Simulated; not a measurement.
# CaMgC2O6, r2SCAN: a self-consistent calculation at fixed positions

Program: an electronic-structure code (development build), plane waves with its own PAW datasets. The cell is strained, with displaced atoms. It was generated, and needn't be a real material.

## Input

Lengths are in Å, energies in eV and positions fractional. Keys for the starting density, mixing and convergence are left out.

```yaml
crystal:
  lattice:
    - [2.311932, 4.250923, 0.016593]
    - [-2.43024, 4.319228, 0.013431]
    - [0.042965, -2.83736, 5.566936]
  atoms:
    - { symbol: Ca, position: [0.009419, 0.987733, 0.996436] }
    - { symbol: Mg, position: [0.499172, 0.502005, 0.487524] }
    - { symbol: C, position: [0.257939, 0.23071, 0.733468] }
    - { symbol: C, position: [0.753357, 0.748516, 0.291299] }
    - { symbol: O, position: [0.473036, 0.963895, 0.717902] }
    - { symbol: O, position: [0.283701, 0.508531, 0.743547] }
    - { symbol: O, position: [0.958989, 0.288796, 0.731877] }
    - { symbol: O, position: [0.513597, 0.029061, 0.276168] }
    - { symbol: O, position: [0.707078, 0.511837, 0.258785] }
    - { symbol: O, position: [0.029193, 0.723511, 0.265574] }
kpoints:
  mp_grid: { grid: [5, 5, 3], shift: [0.5, 0.5, 0.0] }
magnetization:
  spin_polarized: false
scf:
  occupations: { method: gaussian, width: 0.0145 }
  lower_state_search: "off"
hamiltonian:
  pseudopotentials: { kind: paw }
  xc: r2scan
basis:
  ecutwfc: 500
```

## Result

- Free energy: -7669.1513 eV per cell, -766.9151 eV per atom (its zero depends on the PAW datasets)
- Energy extrapolated to zero smearing: -7669.1513 eV per cell
- Valence electrons: 64
- k-points at the start of the run: 38
- Spin: not polarised

Electrons near each atom are the smooth valence density's integral over a sphere (radii in Å: Ca 1.40, Mg 1.40, C 1.06, O 0.95). The spheres may overlap, only waves up to 11 Å⁻¹ are summed, and the values aren't ionic charges.

| Atom | Electrons |
|---|---|
| Ca 1 | 8.40 |
| Mg 2 | 9.31 |
| C 3 | 5.97 |
| C 4 | 6.07 |
| O 5 | 6.19 |
| O 6 | 5.84 |
| O 7 | 5.97 |
| O 8 | 6.05 |
| O 9 | 6.09 |
| O 10 | 5.94 |

Long-wave Fourier components of the smooth valence density, as the integral over the cell of the density times exp(-iG·r), in electrons:

| h k l | d, Å | Re | Im |
|---|---|---|---|
| 0 0 1 | 5.577 | -5.55 | -0.45 |
| 1 1 -1 | 4.143 | -2.19 | 0.41 |
| 0 1 0 | 4.074 | -3.14 | 1.62 |
| 1 0 0 | 3.986 | -3.66 | -0.62 |
| 1 1 0 | 3.824 | 2.41 | -0.74 |
| 0 1 -1 | 3.749 | 0.41 | -0.48 |
| 1 0 -1 | 3.674 | 1.58 | -1.59 |
| 1 1 -2 | 2.982 | 24.0 | -0.39 |
| 0 1 1 | 2.966 | 22.3 | 0.52 |
| 1 0 1 | 2.934 | 24.8 | 0.22 |
| 0 0 2 | 2.788 | -16.5 | 1.56 |
| 1 1 1 | 2.646 | 3.21 | 0.41 |
| 0 1 -2 | 2.614 | 2.70 | 1.08 |
| 1 0 -2 | 2.586 | 1.98 | 0.61 |

This state isn't known to be the ground state.
